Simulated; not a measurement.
# Th2O2Te2, PBE: a self-consistent calculation at fixed positions

Program: an electronic-structure code (development build), plane waves with its own PAW datasets. The cell matches entry 9009187 of the Crystallography Open Database, at 0.990 times its volume per atom.

## Input

Lengths are in Å, energies in eV and positions fractional. Keys for the starting density, mixing and convergence are left out.

```yaml
crystal:
  lattice:
    - [4.103829, 0.0, 0.0]
    - [0.0, 4.103829, 0.0]
    - [0.0, 0.0, 7.523021]
  atoms:
    - { symbol: Th, position: [0.0, 0.5, 0.18] }
    - { symbol: Th, position: [0.5, 0.0, 0.82] }
    - { symbol: O, position: [0.0, 0.0, 0.0] }
    - { symbol: O, position: [0.5, 0.5, 0.0] }
    - { symbol: Te, position: [0.0, 0.5, 0.63] }
    - { symbol: Te, position: [0.5, 0.0, 0.37] }
kpoints:
  mp_grid: { grid: [5, 5, 3], shift: [0.5, 0.5, 0.0] }
magnetization:
  spin_polarized: false
scf:
  occupations: { method: cold, width: 0.0732 }
  lower_state_search: "off"
hamiltonian:
  pseudopotentials: { kind: paw }
  xc: pbe
basis:
  ecutwfc: 420
```

## Result

- Free energy: -41572.7036 eV per cell, -6928.7839 eV per atom (its zero depends on the PAW datasets)
- Energy extrapolated to zero smearing: -41572.7036 eV per cell
- Valence electrons: 68
- k-points at the start of the run: 12
- Spin: not polarised

Electrons near each atom are the smooth valence density's integral over a sphere (radii in Å: Th 1.40, O 0.95, Te 1.40). The spheres may overlap, only waves up to 11 Å⁻¹ are summed, and the values aren't ionic charges.

| Atom | Electrons |
|---|---|
| Th 1 | 8.52 |
| Th 2 | 8.52 |
| O 3 | 5.69 |
| O 4 | 5.69 |
| Te 5 | 14.29 |
| Te 6 | 14.29 |

Long-wave Fourier components of the smooth valence density, as its integral over the cell times exp(-iG·r), in electrons:

| h k l | d, Å | Re | Im |
|---|---|---|---|
| 0 0 1 | 7.523 | -0.12 | 0.00 |
| 0 0 2 | 3.761 | 1.41 | 0.00 |
| 0 1 1 | 3.603 | 0.00 | -6.39 |
| 0 1 -1 | 3.603 | 0.00 | 6.39 |
| 1 0 1 | 3.603 | 0.00 | 6.39 |
| 1 0 -1 | 3.603 | 0.00 | -6.39 |
| 1 1 0 | 2.902 | -16.6 | 0.00 |
| 1 -1 0 | 2.902 | -16.6 | 0.00 |
| 0 1 2 | 2.773 | 0.00 | 22.5 |
| 0 1 -2 | 2.773 | 0.00 | -22.5 |
| 1 0 2 | 2.773 | 0.00 | -22.5 |
| 1 0 -2 | 2.773 | 0.00 | 22.5 |
| 1 1 1 | 2.707 | 17.5 | 0.00 |
| 1 1 -1 | 2.707 | 17.5 | 0.00 |

This state isn't known to be the ground state.
